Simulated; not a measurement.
# Cl8H2, a composed functional: a self-consistent calculation at fixed positions

Program: an electronic-structure code (development build), plane waves with its own PAW datasets. The cell is a known structure type with other elements put in, at an estimated volume. It was generated, and needn't be a real material.

## Input

Lengths are in Å, energies in eV and positions fractional. Keys for the starting density, mixing and convergence are left out.

```yaml
crystal:
  lattice:
    - [-3.987626, 3.987626, 3.595823]
    - [3.987626, -3.987626, 3.595823]
    - [3.987626, 3.987626, -3.595823]
  atoms:
    - { symbol: Cl, position: [0.361, 0.804, 0.557] }
    - { symbol: Cl, position: [0.804, 0.747, 0.443] }
    - { symbol: Cl, position: [0.747, 0.804, 0.943] }
    - { symbol: Cl, position: [0.804, 0.361, 0.057] }
    - { symbol: Cl, position: [0.639, 0.196, 0.443] }
    - { symbol: Cl, position: [0.196, 0.639, 0.943] }
    - { symbol: Cl, position: [0.253, 0.196, 0.057] }
    - { symbol: Cl, position: [0.196, 0.253, 0.557] }
    - { symbol: H, position: [0.125, 0.875, 0.25] }
    - { symbol: H, position: [0.875, 0.125, 0.75] }
kpoints:
  mp_grid: { grid: [2, 2, 2], shift: [0, 0, 0] }
magnetization:
  spin_polarized: false
scf:
  occupations: { method: fermi_dirac }
hamiltonian:
  pseudopotentials: { kind: paw }
  xc: { exchange: pbesol, correlation: pbesol, exx: { coeff: 0.121 } }
basis:
  ecutwfc: 420
```

## Result

The hybrid ran on the mesh above. Its free energy and density were then corrected to a 4×4×3 mesh, by adding the change that a PBEsol run showed between the two meshes.

- Free energy: -8530.3830 eV per cell, -853.0383 eV per atom (its zero depends on the PAW datasets)
- Valence electrons: 58
- k-points at the start of the run: 4
- Spin: not polarised

Electrons near each atom are the smooth valence density's integral over a sphere (radii in Å: Cl 1.28, H 0.66). The spheres may overlap, only waves up to 11 Å⁻¹ are summed, and the values aren't ionic charges.

| Atom | Electrons |
|---|---|
| Cl 1 | 5.85 |
| Cl 2 | 5.85 |
| Cl 3 | 5.85 |
| Cl 4 | 5.85 |
| Cl 5 | 5.85 |
| Cl 6 | 5.85 |
| Cl 7 | 5.85 |
| Cl 8 | 5.85 |
| H 9 | 0.28 |
| H 10 | 0.28 |

Long-wave Fourier components of the smooth valence density, as its integral over the cell times exp(-iG·r), in electrons:

| h k l | d, Å | Re | Im |
|---|---|---|---|
| 0 1 0 | 5.341 | 1.06 | 0.00 |
| 0 1 -1 | 5.341 | -1.06 | 0.00 |
| 1 0 0 | 5.341 | 1.06 | 0.00 |
| 1 0 -1 | 5.341 | 1.06 | 0.00 |
| 1 -1 1 | 3.988 | -5.40 | 0.00 |
| 1 -1 -1 | 3.988 | 5.40 | 0.00 |
| 2 -1 -1 | 3.195 | -7.84 | 0.00 |
| 0 1 1 | 3.195 | -7.84 | 0.00 |
| 0 1 -2 | 3.195 | 7.84 | 0.00 |
| 1 0 1 | 3.195 | 7.84 | 0.00 |
| 1 0 -2 | 3.195 | 7.84 | 0.00 |
| 1 -2 0 | 3.195 | 7.84 | 0.00 |
| 1 -2 1 | 3.195 | 7.84 | 0.00 |
| 2 -1 0 | 3.195 | 7.84 | 0.00 |

This state isn't known to be the ground state.
